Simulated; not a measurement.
# LiHg, r2SCAN: a self-consistent calculation at fixed positions

Program: an electronic-structure code (development build), plane waves with its own PAW datasets. The cell is a known structure type with other elements put in, then strained and with its atoms displaced. It was generated, and needn't be a real material.

## Input

Lengths are in Å, energies in eV and positions fractional. Keys for the starting density, mixing and convergence are left out.

```yaml
crystal:
  lattice:
    - [0.005105, 2.608845, 2.680935]
    - [2.628546, 0.015151, 2.670888]
    - [2.669451, 2.639703, -0.025753]
  atoms:
    - { symbol: Li, position: [0.959542, 0.99164, 0.992497] }
    - { symbol: Hg, position: [0.502319, 0.492164, 0.537212] }
kpoints:
  mp_grid: { grid: [6, 6, 6], shift: [0.0, 0.0, 0.5] }
magnetization:
  spin_polarized: false
scf:
  occupations: { method: fermi_dirac }
  lower_state_search: "off"
hamiltonian:
  pseudopotentials: { kind: paw }
  xc: r2scan
basis:
  ecutwfc: 500
```

## Result

- Free energy: -14033.2063 eV per cell, -7016.6032 eV per atom (its zero depends on the PAW datasets)
- Energy extrapolated to zero smearing: -14033.1980 eV per cell
- Valence electrons: 23
- k-points at the start of the run: 108
- Spin: not polarised

Electrons near each atom are the smooth valence density's integral over a sphere (radii in Å: Li 1.40, Hg 1.40). The spheres may overlap, only waves up to 11 Å⁻¹ are summed, and the values aren't ionic charges.

| Atom | Electrons |
|---|---|
| Li 1 | 3.00 |
| Hg 2 | 18.65 |

Long-wave Fourier components of the smooth valence density, as the integral over the cell of the density times exp(-iG·r), in electrons:

| h k l | d, Å | Re | Im |
|---|---|---|---|
| 0 0 1 | 3.098 | -10.6 | 3.09 |
| 1 1 1 | 3.058 | -10.7 | 3.20 |
| 1 0 0 | 3.049 | -10.9 | 0.67 |
| 0 1 0 | 3.034 | -10.8 | -0.53 |
| 1 1 0 | 2.689 | 12.9 | 0.90 |
| 0 1 1 | 2.646 | 12.6 | -1.87 |
| 1 0 1 | 2.616 | 12.2 | -2.21 |
| 1 0 -1 | 1.899 | 8.37 | 1.85 |
| 0 1 -1 | 1.881 | 8.16 | 1.96 |
| 1 1 2 | 1.877 | 7.65 | -2.37 |
| 1 2 1 | 1.873 | 8.20 | -0.47 |
| 2 1 1 | 1.870 | 7.95 | -0.65 |
| 1 -1 0 | 1.844 | 8.15 | -0.15 |
| 1 1 -1 | 1.626 | -3.77 | -1.08 |

This state isn't known to be the ground state.
